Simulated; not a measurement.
# ZrO8Ge2, r2SCAN: a self-consistent calculation at fixed positions

Program: an electronic-structure code (development build), plane waves with its own PAW datasets. The cell is a crystal's, with a point defect. It was generated, and needn't be a real material.

## Input

Lengths are in Å, energies in eV and positions fractional. Keys for the starting density, mixing and convergence are left out.

```yaml
crystal:
  lattice:
    - [-0.014144, 4.954418, 0.013207]
    - [4.964705, -0.014144, 0.006199]
    - [2.468561, 2.45582, -5.359381]
  atoms:
    - { symbol: Zr, position: [0.494935, 0.50657, 0.029942] }
    - { symbol: O, position: [0.254443, 0.332353, 0.831606] }
    - { symbol: O, position: [0.074467, 0.09511, 0.384703] }
    - { symbol: O, position: [0.882873, 0.833869, 0.836719] }
    - { symbol: O, position: [0.573237, 0.515454, 0.348546] }
    - { symbol: O, position: [0.488747, 0.886529, 0.6877] }
    - { symbol: O, position: [0.69481, 0.141406, 0.135314] }
    - { symbol: O, position: [0.839282, 0.402236, 0.661252] }
    - { symbol: O, position: [0.154363, 0.727232, 0.189687] }
    - { symbol: Ge, position: [0.961241, 0.948366, 0.00971] }
    - { symbol: Ge, position: [0.746904, 0.197671, 0.524425] }
kpoints:
  mp_grid: { grid: [4, 4, 4], shift: [0.5, 0.0, 0.5] }
magnetization:
  spin_polarized: false
scf:
  occupations: { method: fermi_dirac, width: 0.0419 }
  lower_state_search: "off"
hamiltonian:
  pseudopotentials: { kind: paw }
  xc: r2scan
basis:
  ecutwfc: 500
```

## Result

- Free energy: -17340.5316 eV per cell, -1576.4120 eV per atom (its zero depends on the PAW datasets)
- Energy extrapolated to zero smearing: -17340.4913 eV per cell
- Valence electrons: 88
- k-points at the start of the run: 32
- Spin: not polarised

Electrons near each atom are the smooth valence density's integral over a sphere (radii in Å: Zr 1.40, O 0.95, Ge 1.40). The spheres may overlap, only waves up to 11 Å⁻¹ are summed, and the values aren't ionic charges.

| Atom | Electrons |
|---|---|
| Zr 1 | 9.93 |
| O 2 | 5.41 |
| O 3 | 5.58 |
| O 4 | 5.91 |
| O 5 | 5.53 |
| O 6 | 5.71 |
| O 7 | 5.71 |
| O 8 | 5.55 |
| O 9 | 5.60 |
| Ge 10 | 14.93 |
| Ge 11 | 14.99 |

Long-wave Fourier components of the smooth valence density, as its integral over the cell times exp(-iG·r), in electrons:

| h k l | d, Å | Re | Im |
|---|---|---|---|
| 0 0 1 | 5.369 | 7.70 | 1.31 |
| 0 1 0 | 4.511 | 7.69 | -7.47 |
| 1 0 0 | 4.508 | 5.03 | 16.7 |
| 0 1 1 | 4.502 | 3.15 | 17.0 |
| 1 0 1 | 4.489 | 1.31 | -8.54 |
| 1 -1 0 | 3.517 | 7.97 | 2.98 |
| 1 1 1 | 3.497 | 5.18 | 0.32 |
| 1 -1 -1 | 2.945 | 25.1 | -0.13 |
| 1 -1 1 | 2.939 | 17.7 | -4.44 |
| 1 1 0 | 2.938 | 26.1 | 7.86 |
| 1 1 2 | 2.923 | 23.7 | 0.00 |
| 1 0 -1 | 2.909 | 8.01 | -8.23 |
| 0 1 -1 | 2.907 | 1.37 | 12.4 |
| 0 1 2 | 2.900 | 6.67 | -10.8 |

This state isn't known to be the ground state.
